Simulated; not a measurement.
# Na2C4Ag2N4, r2SCAN: a self-consistent calculation at fixed positions

Program: an electronic-structure code (development build), plane waves with its own PAW datasets. The cell is strained, with displaced atoms. It was generated, and needn't be a real material.

## Input

Lengths are in Å, energies in eV and positions fractional. Keys for the starting density, mixing and convergence are left out.

```yaml
crystal:
  lattice:
    - [0.003217, 3.668633, -0.003332]
    - [3.268907, -1.831467, 0.014862]
    - [0.547952, 0.016109, -17.043009]
  atoms:
    - { symbol: Na, position: [0.9459, 0.998661, 0.24909] }
    - { symbol: Na, position: [0.041534, 0.997425, 0.748072] }
    - { symbol: C, position: [0.798074, 0.396597, 0.892538] }
    - { symbol: C, position: [0.409787, 0.601931, 0.60713] }
    - { symbol: C, position: [0.201326, 0.61932, 0.109261] }
    - { symbol: C, position: [0.586845, 0.387909, 0.391457] }
    - { symbol: Ag, position: [0.4956, 0.49967, 0.501759] }
    - { symbol: Ag, position: [0.004268, 0.499358, 0.999536] }
    - { symbol: "N", position: [0.695855, 0.323523, 0.828988] }
    - { symbol: "N", position: [0.368981, 0.683016, 0.671725] }
    - { symbol: "N", position: [0.309801, 0.684916, 0.170475] }
    - { symbol: "N", position: [0.624191, 0.316357, 0.329836] }
kpoints:
  mp_grid: { grid: [6, 6, 1], shift: [0.0, 0.5, 0.0] }
magnetization:
  spin_polarized: false
scf:
  occupations: { method: fermi_dirac }
  lower_state_search: "off"
hamiltonian:
  pseudopotentials: { kind: paw }
  xc: r2scan
basis:
  ecutwfc: 500
```

## Result

- Free energy: -20730.5835 eV per cell, -1727.5486 eV per atom (its zero depends on the PAW datasets)
- Energy extrapolated to zero smearing: -20730.5835 eV per cell
- Valence electrons: 92
- k-points at the start of the run: 18
- Spin: not polarised

Electrons near each atom are the smooth valence density's integral over a sphere (radii in Å: Na 1.40, C 1.06, Ag 1.40, N 1.02). The spheres may overlap, only waves up to 11 Å⁻¹ are summed, and the values aren't ionic charges.

| Atom | Electrons |
|---|---|
| Na 1 | 8.26 |
| Na 2 | 8.27 |
| C 3 | 4.76 |
| C 4 | 4.66 |
| C 5 | 4.88 |
| C 6 | 4.84 |
| Ag 7 | 18.43 |
| Ag 8 | 18.38 |
| N 9 | 5.39 |
| N 10 | 5.31 |
| N 11 | 5.49 |
| N 12 | 5.46 |

Long-wave Fourier components of the smooth valence density, as the integral over the cell of the density times exp(-iG·r), in electrons:

| h k l | d, Å | Re | Im |
|---|---|---|---|
| 0 0 1 | 17.045 | -0.06 | 0.24 |
| 0 0 2 | 8.523 | 11.5 | -0.56 |
| 0 0 3 | 5.682 | 0.10 | 0.61 |
| 0 0 4 | 4.261 | 27.9 | 0.10 |
| 0 0 5 | 3.409 | -0.21 | 1.38 |
| 0 1 0 | 3.269 | -26.7 | 0.23 |
| 0 1 1 | 3.228 | -0.05 | -0.16 |
| 1 0 0 | 3.202 | 2.83 | -0.30 |
| 1 -1 0 | 3.197 | 2.79 | 0.73 |
| 0 1 -1 | 3.194 | -0.03 | 0.76 |
| 1 0 1 | 3.155 | 32.9 | 0.41 |
| 1 -1 -1 | 3.149 | -33.2 | -0.30 |
| 1 0 -1 | 3.138 | 30.0 | -0.16 |
| 1 -1 1 | 3.135 | -30.0 | 0.31 |

This state isn't known to be the ground state.
